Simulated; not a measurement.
# Y2B4, PBE: a self-consistent calculation at fixed positions

Program: an electronic-structure code (development build), plane waves with its own PAW datasets. The cell is strained, with displaced atoms. It was generated, and needn't be a real material.

## Input

Lengths are in Å, energies in eV and positions fractional. Keys for the starting density, mixing and convergence are left out.

```yaml
crystal:
  lattice:
    - [1.629187, 2.819282, -3.794956]
    - [-1.627472, 2.817566, -0.000539]
    - [1.626952, 2.81654, 3.79196]
  atoms:
    - { symbol: "Y", position: [0.998265, 0.995397, 0.006211] }
    - { symbol: "Y", position: [0.514435, 0.996997, 0.521782] }
    - { symbol: B, position: [0.432253, 0.304899, 0.924693] }
    - { symbol: B, position: [0.912831, 0.293315, 0.433595] }
    - { symbol: B, position: [0.100929, 0.644091, 0.579702] }
    - { symbol: B, position: [0.601196, 0.657761, 0.087095] }
kpoints:
  mp_grid: { grid: [4, 6, 4], shift: [0.0, 0.0, 0.5] }
magnetization:
  spin_polarized: false
scf:
  occupations: { method: fermi_dirac }
  lower_state_search: "off"
hamiltonian:
  pseudopotentials: { kind: paw }
  xc: pbe
basis:
  ecutwfc: 420
```

## Result

- Free energy: -8324.1433 eV per cell, -1387.3572 eV per atom (its zero depends on the PAW datasets)
- Energy extrapolated to zero smearing: -8324.1067 eV per cell
- Valence electrons: 34
- k-points at the start of the run: 48
- Spin: not polarised

Electrons near each atom are the smooth valence density's integral over a sphere (radii in Å: Y 1.40, B 1.15). The spheres may overlap, only waves up to 11 Å⁻¹ are summed, and the values aren't ionic charges.

| Atom | Electrons |
|---|---|
| Y 1 | 9.22 |
| Y 2 | 9.24 |
| B 3 | 3.03 |
| B 4 | 3.05 |
| B 5 | 3.01 |
| B 6 | 3.06 |

Long-wave Fourier components of the smooth valence density, as its integral over the cell times exp(-iG·r), in electrons:

| h k l | d, Å | Re | Im |
|---|---|---|---|
| 1 0 0 | 4.527 | -0.10 | 1.04 |
| 0 0 1 | 4.524 | -0.05 | 0.79 |
| 1 0 -1 | 3.793 | 5.91 | 0.94 |
| 1 1 0 | 2.991 | 0.18 | 0.64 |
| 0 1 1 | 2.990 | 0.23 | 0.59 |
| 1 0 1 | 2.819 | 7.10 | -0.95 |
| 0 1 0 | 2.819 | 7.53 | -0.14 |
| 1 1 1 | 2.818 | 6.86 | -1.15 |
| 2 0 -1 | 2.308 | 0.14 | 0.17 |
| 1 0 -2 | 2.307 | 0.14 | -0.22 |
| 2 0 0 | 2.264 | 8.41 | -0.79 |
| 2 1 0 | 2.263 | 9.04 | -0.36 |
| 1 -1 -1 | 2.263 | 8.72 | -0.17 |
| 1 1 -1 | 2.262 | 8.26 | 0.64 |

This state isn't known to be the ground state.
